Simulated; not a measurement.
# Sb2Ca4, PBE: a self-consistent calculation at fixed positions

Program: an electronic-structure code (development build), plane waves with its own PAW datasets. The cell matches entry 2106328 of the Crystallography Open Database, at 1.002 times its volume per atom.

## Input

Lengths are in Å, energies in eV and positions fractional. Keys for the starting density, mixing and convergence are left out.

```yaml
crystal:
  lattice:
    - [0.0, 4.693429, 0.0]
    - [4.693429, 0.0, 0.0]
    - [2.346715, 2.346715, -8.200992]
  atoms:
    - { symbol: Sb, position: [0.1322, 0.1322, 0.7356] }
    - { symbol: Ca, position: [0.658, 0.658, 0.684] }
    - { symbol: Ca, position: [0.3238, 0.3238, 0.3524] }
    - { symbol: Ca, position: [0.5, 0.0, 0.0] }
    - { symbol: Ca, position: [0.0, 0.5, 0.0] }
    - { symbol: Sb, position: [0.8549, 0.8549, 0.2902] }
kpoints:
  mp_grid: { grid: [4, 4, 3], shift: [0.5, 0.5, 0.5] }
magnetization:
  spin_polarized: false
scf:
  occupations: { method: gaussian, width: 0.1705 }
  lower_state_search: "off"
hamiltonian:
  pseudopotentials: { kind: paw }
  xc: pbe
basis:
  ecutwfc: 420
```

## Result

- Free energy: -20241.5748 eV per cell, -3373.5958 eV per atom (its zero depends on the PAW datasets)
- Energy extrapolated to zero smearing: -20241.5679 eV per cell
- Valence electrons: 70
- k-points at the start of the run: 16
- Spin: not polarised

Electrons near each atom are the smooth valence density's integral over a sphere (radii in Å: Sb 1.40, Ca 1.40). The spheres may overlap, only waves up to 11 Å⁻¹ are summed, and the values aren't ionic charges.

| Atom | Electrons |
|---|---|
| Sb 1 | 13.26 |
| Ca 2 | 8.41 |
| Ca 3 | 8.38 |
| Ca 4 | 8.50 |
| Ca 5 | 8.50 |
| Sb 6 | 13.20 |

Long-wave Fourier components of the smooth valence density, as the integral over the cell of the density times exp(-iG·r), in electrons:

| h k l | d, Å | Re | Im |
|---|---|---|---|
| 0 0 1 | 8.201 | 4.34 | 1.40 |
| 0 1 0 | 4.512 | 7.65 | 0.20 |
| 0 1 1 | 4.512 | 7.65 | -0.20 |
| 1 0 0 | 4.512 | 7.65 | 0.20 |
| 1 0 1 | 4.512 | 7.65 | -0.20 |
| 0 0 2 | 4.101 | -13.3 | 4.98 |
| 0 1 -1 | 3.561 | -5.12 | 0.04 |
| 1 0 -1 | 3.561 | -5.12 | 0.04 |
| 0 1 2 | 3.561 | -5.12 | -0.04 |
| 1 0 2 | 3.561 | -5.12 | -0.04 |
| 1 1 1 | 3.319 | 19.5 | 0.00 |
| 1 -1 0 | 3.319 | 19.5 | 0.00 |
| 1 1 0 | 3.076 | -20.1 | -0.94 |
| 1 1 2 | 3.076 | -20.1 | 0.94 |

This state isn't known to be the ground state.
